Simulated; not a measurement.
# HfS2Rb, HSE06: a self-consistent calculation at fixed positions

Program: an electronic-structure code (development build), plane waves with its own PAW datasets. The cell is a known structure type with other elements put in, then strained and with its atoms displaced. It was generated, and needn't be a real material.

## Input

Lengths are in Å, energies in eV and positions fractional. Keys for the starting density, mixing and convergence are left out.

```yaml
crystal:
  lattice:
    - [3.968945, 0.043193, 0.084382]
    - [-1.947066, 3.487679, -0.115894]
    - [-1.819427, 0.994277, 7.067335]
  atoms:
    - { symbol: Hf, position: [0.53882, 0.498514, 0.526206] }
    - { symbol: S, position: [0.320478, 0.84398, 0.695627] }
    - { symbol: S, position: [0.6928, 0.180683, 0.311478] }
    - { symbol: Rb, position: [0.029219, 0.026988, 0.000519] }
kpoints:
  mp_grid: { grid: [3, 3, 2], shift: [0, 0, 0] }
magnetization:
  spin_polarized: false
scf:
  occupations: { method: fermi_dirac, width: 0.0252 }
hamiltonian:
  pseudopotentials: { kind: paw }
  xc: hse06
basis:
  ecutwfc: 420
```

## Result

The hybrid ran on the mesh above. Its free energy and density were then corrected to a 5×5×3 mesh, by adding the change that a PBE run showed between the two meshes.

- Free energy: -20801.5227 eV per cell, -5200.3807 eV per atom (its zero depends on the PAW datasets)
- Valence electrons: 47
- k-points at the start of the run: 10
- Spin: not polarised

Electrons near each atom are the smooth valence density's integral over a sphere (radii in Å: Hf 1.40, S 1.32, Rb 1.40). The spheres may overlap, only waves up to 11 Å⁻¹ are summed, and the values aren't ionic charges.

| Atom | Electrons |
|---|---|
| Hf 1 | 23.79 |
| S 2 | 5.51 |
| S 3 | 5.40 |
| Rb 4 | 7.52 |

Long-wave Fourier components of the smooth valence density, as its integral over the cell times exp(-iG·r), in electrons:

| h k l | d, Å | Re | Im |
|---|---|---|---|
| 0 0 1 | 7.124 | -19.6 | 3.92 |
| 0 0 2 | 3.562 | 17.9 | -5.95 |
| 0 1 0 | 3.484 | -10.7 | -1.29 |
| 1 0 0 | 3.450 | -16.0 | 3.77 |
| 1 -1 -1 | 3.345 | -12.0 | 1.68 |
| 1 -1 0 | 3.312 | 16.2 | -4.92 |
| 1 0 -1 | 3.298 | 18.4 | -2.20 |
| 0 1 1 | 3.290 | 16.5 | -3.00 |
| 0 1 -1 | 2.991 | 24.6 | 2.11 |
| 1 0 1 | 2.942 | 24.8 | -7.89 |
| 1 -1 -2 | 2.806 | 24.1 | 1.53 |
| 1 -1 1 | 2.749 | -9.14 | 6.61 |
| 1 0 -2 | 2.680 | -8.68 | -1.98 |
| 0 1 2 | 2.655 | -10.7 | 4.24 |

This state isn't known to be the ground state.
